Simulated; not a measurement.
# TiOs, a composed functional: a self-consistent calculation at fixed positions

Program: an electronic-structure code (development build), plane waves with its own PAW datasets. The cell matches entry 1537945 of the Crystallography Open Database, at 0.964 times its volume per atom.

## Input

Lengths are in Å, energies in eV and positions fractional. Keys for the starting density, mixing and convergence are left out.

```yaml
crystal:
  lattice:
    - [3.042958, 0.0, 0.0]
    - [0.0, 3.042958, 0.0]
    - [0.0, 0.0, 3.042958]
  atoms:
    - { symbol: Ti, position: [0.5, 0.5, 0.5] }
    - { symbol: Os, position: [0.0, 0.0, 0.0] }
kpoints:
  mp_grid: { grid: [4, 4, 4], shift: [0, 0, 0] }
magnetization:
  spin_polarized: false
scf:
  occupations: { method: gaussian, width: 0.0137 }
hamiltonian:
  pseudopotentials: { kind: paw }
  xc:
    exchange: hjs_pbesol
    correlation: pbesol
    exx: { coeff: 0.319, omega: 0.221 }
basis:
  ecutwfc: 420
```

## Result

The hybrid ran on the mesh above. Its free energy and density were then corrected to a 6×6×6 mesh, by adding the change that a PBEsol run showed between the two meshes.

- Free energy: -13781.3401 eV per cell, -6890.6701 eV per atom (its zero depends on the PAW datasets)
- Valence electrons: 28
- k-points at the start of the run: 10
- Spin: not polarised

Electrons near each atom are the smooth valence density's integral over a sphere (radii in Å: Ti 1.40, Os 1.40). The spheres may overlap, only waves up to 11 Å⁻¹ are summed, and the values aren't ionic charges.

| Atom | Electrons |
|---|---|
| Ti 1 | 11.39 |
| Os 2 | 15.12 |

Long-wave Fourier components of the smooth valence density, as its integral over the cell times exp(-iG·r), in electrons:

| h k l | d, Å | Re | Im |
|---|---|---|---|
| 0 0 1 | 3.043 | 1.91 | 0.00 |
| 0 1 0 | 3.043 | 1.91 | 0.00 |
| 1 0 0 | 3.043 | 1.91 | 0.00 |
| 0 1 1 | 2.152 | 10.9 | 0.00 |
| 0 1 -1 | 2.152 | 10.9 | 0.00 |
| 1 0 1 | 2.152 | 10.9 | 0.00 |
| 1 0 -1 | 2.152 | 10.9 | 0.00 |
| 1 1 0 | 2.152 | 10.9 | 0.00 |
| 1 -1 0 | 2.152 | 10.9 | 0.00 |
| 1 1 1 | 1.757 | -0.09 | 0.00 |
| 1 1 -1 | 1.757 | -0.09 | 0.00 |
| 1 -1 1 | 1.757 | -0.09 | 0.00 |
| 1 -1 -1 | 1.757 | -0.09 | 0.00 |
| 0 0 2 | 1.522 | 5.59 | 0.00 |

This state isn't known to be the ground state.
